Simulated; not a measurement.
# V2O8Ho2, r2SCAN: a self-consistent calculation at fixed positions

Program: an electronic-structure code (development build), plane waves with its own PAW datasets. The cell matches entry 1526061 of the Crystallography Open Database, at 1.003 times its volume per atom.

## Input

Lengths are in Å, energies in eV and positions fractional. Keys for the starting density, mixing and convergence are left out.

```yaml
crystal:
  lattice:
    - [-3.56394, 3.56394, 3.149163]
    - [3.56394, -3.56394, 3.149163]
    - [3.56394, 3.56394, -3.149163]
  atoms:
    - { symbol: V, position: [0.5, 0.5, 0.0] }
    - { symbol: V, position: [0.25, 0.75, 0.5] }
    - { symbol: O, position: [0.514, 0.328, 0.186] }
    - { symbol: O, position: [0.078, 0.392, 0.314] }
    - { symbol: O, position: [0.142, 0.328, 0.814] }
    - { symbol: O, position: [0.078, 0.764, 0.686] }
    - { symbol: O, position: [0.236, 0.922, 0.314] }
    - { symbol: O, position: [0.672, 0.486, 0.814] }
    - { symbol: O, position: [0.608, 0.922, 0.686] }
    - { symbol: O, position: [0.672, 0.858, 0.186] }
    - { symbol: Ho, position: [0.0, 0.0, 0.0] }
    - { symbol: Ho, position: [0.75, 0.25, 0.5] }
kpoints:
  mp_grid: { grid: [4, 4, 4], shift: [0.5, 0.5, 0.5] }
magnetization:
  spin_polarized: false
scf:
  occupations: { method: gaussian, width: 0.1153 }
  lower_state_search: standard
hamiltonian:
  pseudopotentials: { kind: paw }
  xc: r2scan
basis:
  ecutwfc: 500
```

## Result

- Free energy: -33054.8154 eV per cell, -2754.5680 eV per atom (its zero depends on the PAW datasets)
- Energy extrapolated to zero smearing: -33054.6572 eV per cell
- Valence electrons: 116
- k-points at the start of the run: 32 (the crystal's symmetry wasn't imposed)
- Spin: not polarised

Electrons near each atom are the smooth valence density's integral over a sphere (radii in Å: V 1.40, O 0.95, Ho 1.40). The spheres may overlap, only waves up to 11 Å⁻¹ are summed, and the values aren't ionic charges.

| Atom | Electrons |
|---|---|
| V 1 | 14.80 |
| V 2 | 14.80 |
| O 3 | 5.76 |
| O 4 | 5.76 |
| O 5 | 5.77 |
| O 6 | 5.77 |
| O 7 | 5.76 |
| O 8 | 5.77 |
| O 9 | 5.77 |
| O 10 | 5.76 |
| Ho 11 | 18.82 |
| Ho 12 | 18.82 |

Long-wave Fourier components of the smooth valence density, as its integral over the cell times exp(-iG·r), in electrons:

| h k l | d, Å | Re | Im |
|---|---|---|---|
| 0 1 0 | 4.720 | 5.26 | -5.26 |
| 0 1 -1 | 4.720 | 5.26 | 5.26 |
| 1 0 0 | 4.720 | 5.26 | 5.26 |
| 1 0 -1 | 4.720 | 5.26 | -5.26 |
| 1 -1 1 | 3.564 | 53.8 | 0.00 |
| 1 -1 -1 | 3.564 | 53.8 | 0.00 |
| 0 1 1 | 2.844 | -1.98 | -1.98 |
| 0 1 -2 | 2.844 | -1.98 | 1.98 |
| 1 0 1 | 2.844 | -1.96 | 1.96 |
| 1 0 -2 | 2.844 | -1.96 | -1.96 |
| 1 -2 0 | 2.844 | -1.98 | 1.98 |
| 1 -2 1 | 2.844 | -1.98 | -1.98 |
| 2 -1 0 | 2.844 | -1.98 | 1.98 |
| 2 -1 -1 | 2.844 | -1.98 | -1.98 |

This state isn't known to be the ground state.
